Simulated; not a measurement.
# Si2Ni2In, PBE: a self-consistent calculation at fixed positions

Program: an electronic-structure code (development build), plane waves with its own PAW datasets. The cell is a known structure type with other elements put in, then strained and with its atoms displaced. It was generated, and needn't be a real material.

## Input

Lengths are in Å, energies in eV and positions fractional. Keys for the starting density, mixing and convergence are left out.

```yaml
crystal:
  lattice:
    - [0.160948, 4.034586, -0.088665]
    - [4.169677, 0.160948, -0.021236]
    - [2.189816, 2.200077, -4.664767]
  atoms:
    - { symbol: Si, position: [0.363997, 0.423048, 0.198014] }
    - { symbol: Si, position: [0.559894, 0.556173, 0.831674] }
    - { symbol: Ni, position: [0.784131, 0.25821, 0.472151] }
    - { symbol: Ni, position: [0.252359, 0.705677, 0.489448] }
    - { symbol: In, position: [0.035038, 0.96661, 0.015768] }
kpoints:
  mp_grid: { grid: [5, 5, 4], shift: [0.0, 0.0, 0.0] }
magnetization:
  spin_polarized: false
scf:
  occupations: { method: fermi_dirac }
  lower_state_search: "off"
hamiltonian:
  pseudopotentials: { kind: paw }
  xc: pbe
basis:
  ecutwfc: 420
```

## Result

- Free energy: -18544.2163 eV per cell, -3708.8433 eV per atom (its zero depends on the PAW datasets)
- Energy extrapolated to zero smearing: -18544.1759 eV per cell
- Valence electrons: 57
- k-points at the start of the run: 51
- Spin: not polarised

Electrons near each atom are the smooth valence density's integral over a sphere (radii in Å: Si 1.40, Ni 1.38, In 1.40). The spheres may overlap, only waves up to 11 Å⁻¹ are summed, and the values aren't ionic charges.

| Atom | Electrons |
|---|---|
| Si 1 | 4.43 |
| Si 2 | 4.06 |
| Ni 3 | 17.63 |
| Ni 4 | 17.58 |
| In 5 | 11.44 |

Long-wave Fourier components of the smooth valence density, as its integral over the cell times exp(-iG·r), in electrons:

| h k l | d, Å | Re | Im |
|---|---|---|---|
| 0 0 1 | 4.606 | -19.5 | -5.02 |
| 0 1 1 | 3.802 | 9.39 | 1.87 |
| 0 1 0 | 3.780 | 0.46 | 1.08 |
| 1 0 1 | 3.747 | 3.97 | -3.26 |
| 1 0 0 | 3.629 | 8.74 | -2.94 |
| 1 1 1 | 3.011 | -16.8 | -3.51 |
| 1 -1 0 | 2.785 | -17.3 | 3.38 |
| 1 1 2 | 2.566 | 30.8 | 4.58 |
| 1 0 2 | 2.494 | 5.41 | -2.55 |
| 0 1 2 | 2.480 | 5.02 | -0.43 |
| 1 1 0 | 2.478 | 30.4 | 0.08 |
| 0 1 -1 | 2.461 | 11.0 | 1.78 |
| 1 -1 1 | 2.410 | 29.6 | -5.58 |
| 1 0 -1 | 2.391 | 2.26 | 0.14 |

This state isn't known to be the ground state.
